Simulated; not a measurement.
# Cr2B8, PBE: a self-consistent calculation at fixed positions

Program: an electronic-structure code (development build), plane waves with its own PAW datasets. The cell is strained, with displaced atoms. It was generated, and needn't be a real material.

## Input

Lengths are in Å, energies in eV and positions fractional. Keys for the starting density, mixing and convergence are left out.

```yaml
crystal:
  lattice:
    - [-4.737938, 0.001425, 2.865934]
    - [2.370211, -2.737073, 1.433659]
    - [2.368607, 2.735721, 1.43373]
  atoms:
    - { symbol: Cr, position: [0.001354, 0.992776, 0.036076] }
    - { symbol: Cr, position: [0.505307, 0.516779, 0.530053] }
    - { symbol: B, position: [0.412688, 0.220756, 0.938748] }
    - { symbol: B, position: [0.923632, 0.731682, 0.401158] }
    - { symbol: B, position: [0.132524, 0.237483, 0.58855] }
    - { symbol: B, position: [0.595041, 0.729823, 0.079481] }
    - { symbol: B, position: [0.423809, 0.892187, 0.266885] }
    - { symbol: B, position: [0.943388, 0.469172, 0.765978] }
    - { symbol: B, position: [0.110095, 0.559883, 0.23009] }
    - { symbol: B, position: [0.593249, 0.00707, 0.76856] }
kpoints:
  mp_grid: { grid: [4, 5, 5], shift: [0.5, 0.0, 0.0] }
magnetization:
  spin_polarized: false
scf:
  occupations: { method: fermi_dirac }
  lower_state_search: "off"
hamiltonian:
  pseudopotentials: { kind: paw }
  xc: pbe
basis:
  ecutwfc: 420
```

## Result

- Free energy: -8003.5787 eV per cell, -800.3579 eV per atom (its zero depends on the PAW datasets)
- Energy extrapolated to zero smearing: -8003.5662 eV per cell
- Valence electrons: 52
- k-points at the start of the run: 50
- Spin: not polarised

Electrons near each atom are the smooth valence density's integral over a sphere (radii in Å: Cr 1.40, B 1.15). The spheres may overlap, only waves up to 11 Å⁻¹ are summed, and the values aren't ionic charges.

| Atom | Electrons |
|---|---|
| Cr 1 | 14.79 |
| Cr 2 | 14.84 |
| B 3 | 3.38 |
| B 4 | 3.57 |
| B 5 | 3.36 |
| B 6 | 3.69 |
| B 7 | 3.62 |
| B 8 | 3.25 |
| B 9 | 3.63 |
| B 10 | 3.49 |

Long-wave Fourier components of the smooth valence density, as its integral over the cell times exp(-iG·r), in electrons:

| h k l | d, Å | Re | Im |
|---|---|---|---|
| 1 0 0 | 4.905 | -0.30 | -0.67 |
| 0 1 0 | 3.654 | -0.14 | 3.06 |
| 0 0 1 | 3.653 | 0.61 | -0.72 |
| 1 -1 0 | 3.583 | 18.1 | 0.92 |
| 1 0 -1 | 3.581 | 17.5 | 4.35 |
| 1 -1 -1 | 2.767 | -0.15 | -0.84 |
| 0 1 -1 | 2.736 | 13.2 | 2.56 |
| 1 0 1 | 2.539 | 12.7 | -3.34 |
| 1 1 0 | 2.539 | 11.5 | -0.86 |
| 2 -1 0 | 2.469 | -0.10 | -1.71 |
| 2 0 -1 | 2.468 | 0.03 | 0.60 |
| 0 1 1 | 2.453 | 18.8 | -3.46 |
| 2 0 0 | 2.452 | 19.4 | -1.33 |
| 1 -1 1 | 2.390 | -0.49 | -1.06 |

This state isn't known to be the ground state.
